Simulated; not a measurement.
# Rh4Er4Ge4, a composed functional: a self-consistent calculation at fixed positions

Program: an electronic-structure code (development build), plane waves with its own PAW datasets. The cell is a known structure type with other elements put in, at an estimated volume. It was generated, and needn't be a real material.

## Input

Lengths are in Å, energies in eV and positions fractional. Keys for the starting density, mixing and convergence are left out.

```yaml
crystal:
  lattice:
    - [6.91178323, 0.0, 0.0]
    - [0.0, 4.30850131, 0.0]
    - [0.0, 0.0, 7.22839421]
  atoms:
    - { symbol: Rh, position: [0.34547, 0.25, 0.43771] }
    - { symbol: Rh, position: [0.15453, 0.75, 0.93771] }
    - { symbol: Rh, position: [0.84547, 0.25, 0.06229] }
    - { symbol: Rh, position: [0.65453, 0.75, 0.56229] }
    - { symbol: Er, position: [0.00745, 0.25, 0.6919] }
    - { symbol: Er, position: [0.49255, 0.75, 0.1919] }
    - { symbol: Er, position: [0.50745, 0.25, 0.8081] }
    - { symbol: Er, position: [0.99255, 0.75, 0.3081] }
    - { symbol: Ge, position: [0.20722, 0.25, 0.10653] }
    - { symbol: Ge, position: [0.29278, 0.75, 0.60653] }
    - { symbol: Ge, position: [0.70722, 0.25, 0.39347] }
    - { symbol: Ge, position: [0.79278, 0.75, 0.89347] }
kpoints:
  mp_grid: { grid: [3, 4, 3], shift: [0.5, 0.0, 0.0] }
magnetization:
  spin_polarized: false
scf:
  occupations: { method: gaussian, width: 0.2465 }
  lower_state_search: "off"
hamiltonian:
  pseudopotentials: { kind: paw }
  xc:
    exchange: { pbe: { weight: 1.0, kappa: 0.966, mu: 0.1446 } }
    correlation: pbesol
basis:
  ecutwfc: 420
```

## Result

- Free energy: -90508.4340 eV per cell, -7542.3695 eV per atom (its zero depends on the PAW datasets)
- Energy extrapolated to zero smearing: -90507.3765 eV per cell
- Valence electrons: 212
- k-points at the start of the run: 12
- Spin: not polarised

Electrons near each atom are the smooth valence density's integral over a sphere (radii in Å: Rh 1.40, Er 1.40, Ge 1.40). The spheres may overlap, only waves up to 11 Å⁻¹ are summed, and the values aren't ionic charges.

| Atom | Electrons |
|---|---|
| Rh 1 | 16.48 |
| Rh 2 | 16.48 |
| Rh 3 | 16.48 |
| Rh 4 | 16.48 |
| Er 5 | 20.11 |
| Er 6 | 20.11 |
| Er 7 | 20.11 |
| Er 8 | 20.11 |
| Ge 9 | 13.29 |
| Ge 10 | 13.29 |
| Ge 11 | 13.29 |
| Ge 12 | 13.29 |

Long-wave Fourier components of the smooth valence density, as its integral over the cell times exp(-iG·r), in electrons:

| h k l | d, Å | Re | Im |
|---|---|---|---|
| 1 0 1 | 4.995 | 13.4 | 0.00 |
| 1 0 -1 | 4.995 | 13.4 | 0.00 |
| 0 1 1 | 3.701 | 15.5 | 0.00 |
| 0 1 -1 | 3.701 | -15.5 | 0.00 |
| 0 0 2 | 3.614 | -3.73 | 0.00 |
| 2 0 0 | 3.456 | 9.71 | 0.00 |
| 1 1 1 | 3.263 | 5.42 | 0.00 |
| 1 1 -1 | 3.263 | 5.42 | 0.00 |
| 1 -1 1 | 3.263 | -5.42 | 0.00 |
| 1 -1 -1 | 3.263 | -5.42 | 0.00 |
| 1 0 2 | 3.203 | -13.3 | 0.00 |
| 1 0 -2 | 3.203 | 13.3 | 0.00 |
| 2 0 1 | 3.118 | 8.37 | 0.00 |
| 2 0 -1 | 3.118 | -8.37 | 0.00 |

This state isn't known to be the ground state.
